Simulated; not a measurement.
# Ba2Co2S4, r2SCAN +U: a self-consistent calculation at fixed positions

Program: an electronic-structure code (development build), plane waves with its own PAW datasets. The cell matches entry 1005016 of the Crystallography Open Database, at 1.006 times its volume per atom.

## Input

Lengths are in Å, energies in eV and positions fractional. Keys for the starting density, mixing and convergence are left out.

```yaml
crystal:
  lattice:
    - [3.22718144, 3.25288346, 0.0]
    - [3.22718144, -3.25288346, 0.0]
    - [0.0, 0.0, -8.95873143]
  atoms:
    - { symbol: Ba, position: [0.25, 0.75, 0.8019] }
    - { symbol: Ba, position: [0.75, 0.25, 0.1981] }
    - { symbol: Co, position: [0.25, 0.75, 0.4068], spin: 3.0 }
    - { symbol: Co, position: [0.75, 0.25, 0.5932], spin: -3.0 }
    - { symbol: S, position: [0.25, 0.75, 0.1504] }
    - { symbol: S, position: [0.75, 0.25, 0.8496] }
    - { symbol: S, position: [0.75, 0.75, 0.5] }
    - { symbol: S, position: [0.25, 0.25, 0.5] }
kpoints:
  mp_grid: { grid: [4, 4, 2], shift: [0.5, 0.5, 0.5] }
magnetization:
  spin_polarized: true
scf:
  occupations: { method: gaussian, width: 0.1402 }
hamiltonian:
  pseudopotentials: { kind: paw }
  xc: r2scan
  hubbard:
    projectors: all-electron-ortho-atomic
    sites: [{ species: Co, l: d, u_eff: 4.03 }]
basis:
  ecutwfc: 500
```

## Result

- Free energy: -25824.4569 eV per cell, -3228.0571 eV per atom (its zero depends on the PAW datasets)
- Energy extrapolated to zero smearing: -25824.4569 eV per cell
- Valence electrons: 78
- k-points at the start of the run: 6
- Spin: collinear
- Total spin moment of the cell: about 0.0 μB

Electrons near each atom are the smooth valence density's integral over a sphere (radii in Å: Ba 1.40, Co 1.39, S 1.32). The spheres may overlap, only waves up to 11 Å⁻¹ are summed, and the values aren't ionic charges. The spin moments are the program's own, from other spheres that don't overlap.

| Atom | Electrons | Spin moment, μB |
|---|---|---|
| Ba 1 | 7.34 | 0.01 |
| Ba 2 | 7.34 | -0.01 |
| Co 3 | 16.33 | 2.57 |
| Co 4 | 16.33 | -2.57 |
| S 5 | 5.41 | 0.03 |
| S 6 | 5.41 | -0.03 |
| S 7 | 5.53 | 0.00 |
| S 8 | 5.53 | 0.00 |

Long-wave Fourier components of the smooth valence density, as its integral over the cell times exp(-iG·r), in electrons:

| h k l | d, Å | Re | Im |
|---|---|---|---|
| 0 0 1 | 8.959 | -26.1 | 0.00 |
| 0 0 2 | 4.479 | 7.82 | 0.00 |
| 0 1 1 | 4.079 | 12.1 | 0.00 |
| 0 1 -1 | 4.079 | -12.1 | 0.00 |
| 1 0 1 | 4.079 | -12.1 | 0.00 |
| 1 0 -1 | 4.079 | 12.1 | 0.00 |
| 1 -1 0 | 3.253 | -33.6 | 0.00 |
| 1 1 0 | 3.227 | 33.4 | 0.00 |
| 0 1 2 | 3.203 | -22.6 | 0.00 |
| 0 1 -2 | 3.203 | 22.6 | 0.00 |
| 1 0 2 | 3.203 | 22.6 | 0.00 |
| 1 0 -2 | 3.203 | -22.6 | 0.00 |
| 1 -1 1 | 3.058 | 9.80 | -0.02 |
| 1 -1 -1 | 3.058 | 9.80 | 0.02 |

This state isn't known to be the ground state.
